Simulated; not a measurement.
# Mg2Cu2Pr2, r2SCAN: a self-consistent calculation at fixed positions

Program: an electronic-structure code (development build), plane waves with its own PAW datasets. The cell is a known structure type with other elements put in, then strained and with its atoms displaced. It was generated, and needn't be a real material.

## Input

Lengths are in Å, energies in eV and positions fractional. Keys for the starting density, mixing and convergence are left out.

```yaml
crystal:
  lattice:
    - [4.245992, 0.088231, 0.06945]
    - [-2.046586, 3.541024, -0.035544]
    - [0.130084, -0.001772, 7.966173]
  atoms:
    - { symbol: Mg, position: [0.412597, 0.698151, 0.752347] }
    - { symbol: Mg, position: [0.669914, 0.320875, 0.268109] }
    - { symbol: Cu, position: [0.29156, 0.636286, 0.261771] }
    - { symbol: Cu, position: [0.665471, 0.345503, 0.757226] }
    - { symbol: Pr, position: [0.953474, 0.976487, 0.987917] }
    - { symbol: Pr, position: [0.012451, 0.010817, 0.489054] }
kpoints:
  mp_grid: { grid: [5, 5, 3], shift: [0.5, 0.0, 0.5] }
magnetization:
  spin_polarized: false
scf:
  occupations: { method: fermi_dirac }
  lower_state_search: standard
hamiltonian:
  pseudopotentials: { kind: paw }
  xc: r2scan
basis:
  ecutwfc: 500
```

## Result

- Free energy: -31008.0603 eV per cell, -5168.0100 eV per atom (its zero depends on the PAW datasets)
- Energy extrapolated to zero smearing: -31007.6933 eV per cell
- Valence electrons: 84
- k-points at the start of the run: 38
- Spin: not polarised

Electrons near each atom are the smooth valence density's integral over a sphere (radii in Å: Mg 1.40, Cu 1.40, Pr 1.40). The spheres may overlap, only waves up to 11 Å⁻¹ are summed, and the values aren't ionic charges.

| Atom | Electrons |
|---|---|
| Mg 1 | 9.46 |
| Mg 2 | 9.37 |
| Cu 3 | 18.72 |
| Cu 4 | 18.76 |
| Pr 5 | 10.45 |
| Pr 6 | 10.47 |

Long-wave Fourier components of the smooth valence density, as its integral over the cell times exp(-iG·r), in electrons:

| h k l | d, Å | Re | Im |
|---|---|---|---|
| 0 0 1 | 7.963 | -1.46 | 0.17 |
| 0 0 2 | 3.982 | -32.7 | 8.23 |
| 1 0 0 | 3.719 | -8.45 | 2.67 |
| 1 -1 0 | 3.584 | -7.79 | 0.98 |
| 0 1 0 | 3.583 | -11.1 | -0.20 |
| 1 0 1 | 3.406 | -17.9 | -3.39 |
| 1 0 -1 | 3.334 | 17.7 | 9.80 |
| 1 -1 1 | 3.304 | 13.8 | 4.97 |
| 0 1 -1 | 3.269 | -9.55 | -1.43 |
| 0 1 1 | 3.265 | 10.8 | 2.96 |
| 1 -1 -1 | 3.234 | -12.2 | -4.55 |
| 1 0 2 | 2.756 | 28.5 | -0.66 |
| 1 -1 2 | 2.702 | 28.5 | -0.75 |
| 1 0 -2 | 2.681 | 28.8 | 0.83 |

This state isn't known to be the ground state.
